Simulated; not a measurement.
# Ni4O8H4, PBE: a self-consistent calculation at fixed positions

Program: an electronic-structure code (development build), plane waves with its own PAW datasets. The cell is a known structure type with other elements put in, at an estimated volume. It was generated, and needn't be a real material.

## Input

Lengths are in Å, energies in eV and positions fractional. Keys for the starting density, mixing and convergence are left out.

```yaml
crystal:
  lattice:
    - [5.12330546, 0.0, 0.0]
    - [0.0, 5.09722447, 0.0]
    - [-2.11483168, 0.0, 4.66644781]
  atoms:
    - { symbol: Ni, position: [0.76316, 0.01033, 0.75464] }
    - { symbol: Ni, position: [0.23684, 0.51033, 0.74536] }
    - { symbol: Ni, position: [0.23684, 0.98967, 0.24536] }
    - { symbol: Ni, position: [0.76316, 0.48967, 0.25464] }
    - { symbol: O, position: [0.8752, 0.1256, 0.1206] }
    - { symbol: O, position: [0.1248, 0.6256, 0.3794] }
    - { symbol: O, position: [0.1248, 0.8744, 0.8794] }
    - { symbol: O, position: [0.8752, 0.3744, 0.6206] }
    - { symbol: O, position: [0.3749, 0.1238, 0.6279] }
    - { symbol: O, position: [0.6251, 0.6238, 0.8721] }
    - { symbol: O, position: [0.6251, 0.8762, 0.3721] }
    - { symbol: O, position: [0.3749, 0.3762, 0.1279] }
    - { symbol: H, position: [0.284, 0.027, 0.725] }
    - { symbol: H, position: [0.716, 0.527, 0.775] }
    - { symbol: H, position: [0.716, 0.973, 0.275] }
    - { symbol: H, position: [0.284, 0.473, 0.225] }
kpoints:
  mp_grid: { grid: [4, 4, 4], shift: [0.5, 0.0, 0.5] }
magnetization:
  spin_polarized: true
scf:
  occupations: { method: fermi_dirac, width: 0.0227 }
hamiltonian:
  pseudopotentials: { kind: paw }
  xc: pbe
basis:
  ecutwfc: 420
```

## Result

- Free energy: -27954.7790 eV per cell, -1747.1737 eV per atom (its zero depends on the PAW datasets)
- Energy extrapolated to zero smearing: -27954.7756 eV per cell
- Valence electrons: 124
- k-points at the start of the run: 24
- Spin: collinear
- Total spin moment of the cell: about 3.6 μB

Electrons near each atom are the smooth valence density's integral over a sphere (radii in Å: Ni 1.38, O 0.95, H 0.66). The spheres may overlap, only waves up to 11 Å⁻¹ are summed, and the values aren't ionic charges. The spin moments are the program's own, from other spheres that don't overlap.

| Atom | Electrons | Spin moment, μB |
|---|---|---|
| Ni 1 | 18.57 | 0.67 |
| Ni 2 | 18.57 | 0.67 |
| Ni 3 | 18.57 | 0.67 |
| Ni 4 | 18.57 | 0.67 |
| O 5 | 5.69 | 0.10 |
| O 6 | 5.69 | 0.10 |
| O 7 | 5.69 | 0.10 |
| O 8 | 5.69 | 0.10 |
| O 9 | 5.89 | 0.03 |
| O 10 | 5.89 | 0.03 |
| O 11 | 5.89 | 0.03 |
| O 12 | 5.89 | 0.03 |
| H 13 | 1.15 | 0.00 |
| H 14 | 1.15 | 0.00 |
| H 15 | 1.15 | 0.00 |
| H 16 | 1.15 | 0.00 |

Long-wave Fourier components of the smooth valence density, as its integral over the cell times exp(-iG·r), in electrons:

| h k l | d, Å | Re | Im |
|---|---|---|---|
| 1 0 0 | 4.666 | 4.62 | 0.00 |
| 1 1 0 | 3.442 | 3.33 | 0.00 |
| 1 -1 0 | 3.442 | -3.33 | 0.00 |
| 0 1 1 | 3.442 | 1.61 | 0.00 |
| 0 1 -1 | 3.442 | 1.61 | 0.00 |
| 1 1 -1 | 3.289 | 53.7 | 0.00 |
| 1 -1 -1 | 3.289 | 53.7 | 0.00 |
| 1 0 -2 | 2.550 | 0.87 | 0.00 |
| 0 2 0 | 2.549 | 50.7 | 0.00 |
| 1 1 1 | 2.438 | -24.6 | 0.00 |
| 1 -1 1 | 2.438 | -24.6 | 0.00 |
| 2 0 0 | 2.333 | -47.7 | 0.00 |
| 0 0 2 | 2.333 | -48.1 | 0.00 |
| 2 1 -1 | 2.280 | 7.58 | 0.00 |

This state isn't known to be the ground state.
